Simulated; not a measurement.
# P4Na3Ca4, a composed functional: a self-consistent calculation at fixed positions

Program: an electronic-structure code (development build), plane waves with its own PAW datasets. The cell is a crystal's, with a point defect. It was generated, and needn't be a real material.

## Input

Lengths are in Å, energies in eV and positions fractional. Keys for the starting density, mixing and convergence are left out.

```yaml
crystal:
  lattice:
    - [7.5654, -0.118695, 0.09053]
    - [-0.07091, 4.601182, 0.074791]
    - [0.09832, 0.135963, 8.283368]
  atoms:
    - { symbol: P, position: [0.243205, 0.251015, 0.883806] }
    - { symbol: P, position: [0.253584, 0.77888, 0.395291] }
    - { symbol: P, position: [0.752702, 0.246902, 0.606746] }
    - { symbol: P, position: [0.743662, 0.734984, 0.110751] }
    - { symbol: Na, position: [0.488958, 0.745213, 0.681763] }
    - { symbol: Na, position: [0.508546, 0.233379, 0.306341] }
    - { symbol: Na, position: [0.991867, 0.730889, 0.804947] }
    - { symbol: Ca, position: [0.151531, 0.24814, 0.591183] }
    - { symbol: Ca, position: [0.3436, 0.738531, 0.075003] }
    - { symbol: Ca, position: [0.659427, 0.243189, 0.926123] }
    - { symbol: Ca, position: [0.842087, 0.763766, 0.417726] }
kpoints:
  mp_grid: { grid: [3, 4, 2], shift: [0.5, 0.5, 0.0] }
magnetization:
  spin_polarized: false
scf:
  occupations: { method: fermi_dirac }
  lower_state_search: "off"
hamiltonian:
  pseudopotentials: { kind: paw }
  xc:
    exchange: { pbe: { weight: 1.0, kappa: 1.033, mu: 0.1021 } }
    correlation: { pbe: { weight: 1.0, beta: 0.0417 } }
basis:
  ecutwfc: 420
```

## Result

- Free energy: -14529.5317 eV per cell, -1320.8665 eV per atom (its zero depends on the PAW datasets)
- Energy extrapolated to zero smearing: -14529.4027 eV per cell
- Valence electrons: 87
- k-points at the start of the run: 12
- Spin: not polarised

Electrons near each atom are the smooth valence density's integral over a sphere (radii in Å: P 1.39, Na 1.40, Ca 1.40). The spheres may overlap, only waves up to 11 Å⁻¹ are summed, and the values aren't ionic charges.

| Atom | Electrons |
|---|---|
| P 1 | 4.39 |
| P 2 | 4.35 |
| P 3 | 4.41 |
| P 4 | 4.36 |
| Na 5 | 8.28 |
| Na 6 | 8.29 |
| Na 7 | 8.28 |
| Ca 8 | 8.58 |
| Ca 9 | 8.49 |
| Ca 10 | 8.52 |
| Ca 11 | 8.50 |

Long-wave Fourier components of the smooth valence density, as its integral over the cell times exp(-iG·r), in electrons:

| h k l | d, Å | Re | Im |
|---|---|---|---|
| 0 0 1 | 8.278 | -3.20 | 8.24 |
| 1 0 0 | 7.561 | -8.06 | 0.58 |
| 1 0 1 | 5.652 | -5.20 | 8.59 |
| 1 0 -1 | 5.516 | -8.37 | -8.30 |
| 0 1 0 | 4.598 | 0.51 | 7.40 |
| 0 0 2 | 4.139 | 0.87 | 3.44 |
| 0 1 1 | 4.077 | -1.31 | 0.05 |
| 1 -1 0 | 3.985 | -1.58 | -6.11 |
| 0 1 -1 | 3.964 | -2.27 | 3.58 |
| 1 1 0 | 3.874 | -0.30 | 6.76 |
| 2 0 0 | 3.780 | 0.14 | 0.59 |
| 1 0 2 | 3.669 | -4.93 | 5.70 |
| 1 -1 -1 | 3.613 | -3.41 | -2.71 |
| 1 0 -2 | 3.594 | 12.4 | -4.48 |

This state isn't known to be the ground state.
